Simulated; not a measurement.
# Sb4Ag2Ce2, PBE: a self-consistent calculation at fixed positions

Program: an electronic-structure code (development build), plane waves with its own PAW datasets. The cell is strained, with displaced atoms. It was generated, and needn't be a real material.

## Input

Lengths are in Å, energies in eV and positions fractional. Keys for the starting density, mixing and convergence are left out.

```yaml
crystal:
  lattice:
    - [4.245248, 0.001977, -0.005306]
    - [0.001977, 4.256384, -0.00856]
    - [-0.013037, -0.021031, 10.454405]
  atoms:
    - { symbol: Sb, position: [0.785094, 0.245345, 0.010853] }
    - { symbol: Sb, position: [0.233463, 0.781406, 0.001399] }
    - { symbol: Ag, position: [0.771622, 0.27914, 0.51159] }
    - { symbol: Ag, position: [0.292998, 0.773355, 0.50342] }
    - { symbol: Sb, position: [0.246735, 0.236465, 0.659712] }
    - { symbol: Sb, position: [0.77289, 0.711881, 0.305325] }
    - { symbol: Ce, position: [0.30023, 0.276866, 0.240966], spin: 1.0 }
    - { symbol: Ce, position: [0.781031, 0.758763, 0.770316], spin: -1.0 }
kpoints:
  mp_grid: { grid: [4, 4, 2], shift: [0.0, 0.5, 0.0] }
magnetization:
  spin_polarized: true
scf:
  occupations: { method: fermi_dirac }
hamiltonian:
  pseudopotentials: { kind: paw }
  xc: pbe
basis:
  ecutwfc: 420
```

## Result

- Free energy: -54274.2651 eV per cell, -6784.2831 eV per atom (its zero depends on the PAW datasets)
- Energy extrapolated to zero smearing: -54274.0785 eV per cell
- Valence electrons: 122
- k-points at the start of the run: 16
- Spin: collinear
- Total spin moment of the cell: about -0.3 μB

Electrons near each atom are the smooth valence density's integral over a sphere (radii in Å: Sb 1.40, Ag 1.40, Ce 1.40). The spheres may overlap, only waves up to 11 Å⁻¹ are summed, and the values aren't ionic charges. The spin moments are the program's own, from other spheres that don't overlap.

| Atom | Electrons | Spin moment, μB |
|---|---|---|
| Sb 1 | 13.24 | 0.00 |
| Sb 2 | 13.24 | 0.00 |
| Ag 3 | 18.24 | 0.00 |
| Ag 4 | 18.20 | 0.00 |
| Sb 5 | 13.42 | 0.01 |
| Sb 6 | 13.31 | -0.01 |
| Ce 7 | 9.46 | 0.42 |
| Ce 8 | 9.38 | -0.72 |

Long-wave Fourier components of the smooth valence density, as its integral over the cell times exp(-iG·r), in electrons:

| h k l | d, Å | Re | Im |
|---|---|---|---|
| 0 0 1 | 10.454 | -18.6 | -0.84 |
| 0 0 2 | 5.227 | 25.7 | -7.06 |
| 0 1 0 | 4.256 | -0.56 | -0.33 |
| 1 0 0 | 4.245 | 2.60 | 0.28 |
| 0 1 -1 | 3.948 | -2.62 | -2.15 |
| 1 0 -1 | 3.937 | -1.48 | 0.03 |
| 0 1 1 | 3.937 | 9.24 | 6.86 |
| 1 0 1 | 3.930 | 11.1 | 4.00 |
| 0 0 3 | 3.485 | 7.54 | 8.39 |
| 0 1 -2 | 3.307 | 22.9 | -1.08 |
| 1 0 -2 | 3.299 | 15.0 | -4.02 |
| 0 1 2 | 3.294 | -15.3 | -4.72 |
| 1 0 2 | 3.291 | -13.4 | -2.50 |
| 1 1 0 | 3.007 | 15.1 | -10.2 |

This state isn't known to be the ground state. An open f shell has many self-consistent states, and a run often ends in a higher one.
